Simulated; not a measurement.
# Se8Li4Al4, PBE: a self-consistent calculation at fixed positions

Program: an electronic-structure code (development build), plane waves with its own PAW datasets. The cell is a crystal's, with a point defect. It was generated, and needn't be a real material. It carries a charge of +2 e.

## Input

Lengths are in Å, energies in eV and positions fractional. Keys for the starting density, mixing and convergence are left out.

```yaml
crystal:
  lattice:
    - [6.880974, 0.091907, -0.089911]
    - [0.111345, 8.423446, 0.053998]
    - [-0.085968, 0.042617, 6.593685]
  atoms:
    - { symbol: Se, position: [0.063222, 0.119535, 0.63523] }
    - { symbol: Se, position: [0.93956, 0.889317, 0.130606] }
    - { symbol: Se, position: [0.435061, 0.615359, 0.136056] }
    - { symbol: Se, position: [0.567003, 0.38648, 0.63405] }
    - { symbol: Se, position: [0.403346, 0.138851, 0.115185] }
    - { symbol: Se, position: [0.594073, 0.866528, 0.611236] }
    - { symbol: Se, position: [0.098074, 0.628752, 0.617518] }
    - { symbol: Se, position: [0.903499, 0.354813, 0.114587] }
    - { symbol: Li, position: [0.074751, 0.1284, 0.996202] }
    - { symbol: Al, position: [0.926593, 0.872333, 0.501575] }
    - { symbol: Al, position: [0.421961, 0.621206, 0.500028] }
    - { symbol: Al, position: [0.571893, 0.375197, 0.992908] }
    - { symbol: Li, position: [0.085313, 0.618248, 0.001623] }
    - { symbol: Al, position: [0.916582, 0.377687, 0.506031] }
    - { symbol: Li, position: [0.415084, 0.119877, 0.505633] }
    - { symbol: Li, position: [0.585983, 0.882864, 0.006882] }
kpoints:
  mp_grid: { grid: [3, 2, 3], shift: [0.5, 0.0, 0.0] }
magnetization:
  spin_polarized: false
scf:
  occupations: { method: fermi_dirac }
  lower_state_search: "off"
hamiltonian:
  pseudopotentials: { kind: paw }
  xc: pbe
total_charge: 2
basis:
  ecutwfc: 420
```

## Result

- Free energy: -46745.1392 eV per cell, -2921.5712 eV per atom (its zero depends on the PAW datasets)
- Energy extrapolated to zero smearing: -46744.9677 eV per cell
- Valence electrons: 150
- k-points at the start of the run: 10
- Spin: not polarised

Electrons near each atom are the smooth valence density's integral over a sphere (radii in Å: Se 1.40, Li 1.40, Al 1.40). The spheres may overlap, only waves up to 11 Å⁻¹ are summed, and the values aren't ionic charges.

| Atom | Electrons |
|---|---|
| Se 1 | 15.02 |
| Se 2 | 14.89 |
| Se 3 | 15.05 |
| Se 4 | 15.16 |
| Se 5 | 14.89 |
| Se 6 | 15.02 |
| Se 7 | 15.12 |
| Se 8 | 14.98 |
| Li 9 | 3.10 |
| Al 10 | 2.06 |
| Al 11 | 2.18 |
| Al 12 | 2.16 |
| Li 13 | 2.66 |
| Al 14 | 1.81 |
| Li 15 | 2.68 |
| Li 16 | 2.64 |

Long-wave Fourier components of the smooth valence density, as the integral over the cell of the density times exp(-iG·r), in electrons:

| h k l | d, Å | Re | Im |
|---|---|---|---|
| 0 1 0 | 8.421 | 0.64 | -2.01 |
| 1 0 0 | 6.877 | 0.09 | -0.93 |
| 0 0 1 | 6.592 | 1.40 | 0.09 |
| 1 1 0 | 5.398 | 7.77 | -0.57 |
| 1 -1 0 | 5.258 | 7.66 | 2.16 |
| 0 1 1 | 5.224 | 0.83 | -7.30 |
| 0 1 -1 | 5.157 | 1.00 | -5.39 |
| 1 0 -1 | 4.823 | 2.59 | -0.83 |
| 1 0 1 | 4.697 | 2.31 | 0.32 |
| 0 2 0 | 4.210 | -0.36 | -2.81 |
| 1 1 -1 | 4.201 | 2.96 | -2.86 |
| 1 -1 -1 | 4.169 | 1.95 | -1.91 |
| 1 1 1 | 4.152 | 0.29 | -5.16 |
| 1 -1 1 | 4.054 | -0.25 | -3.13 |

This state isn't known to be the ground state.
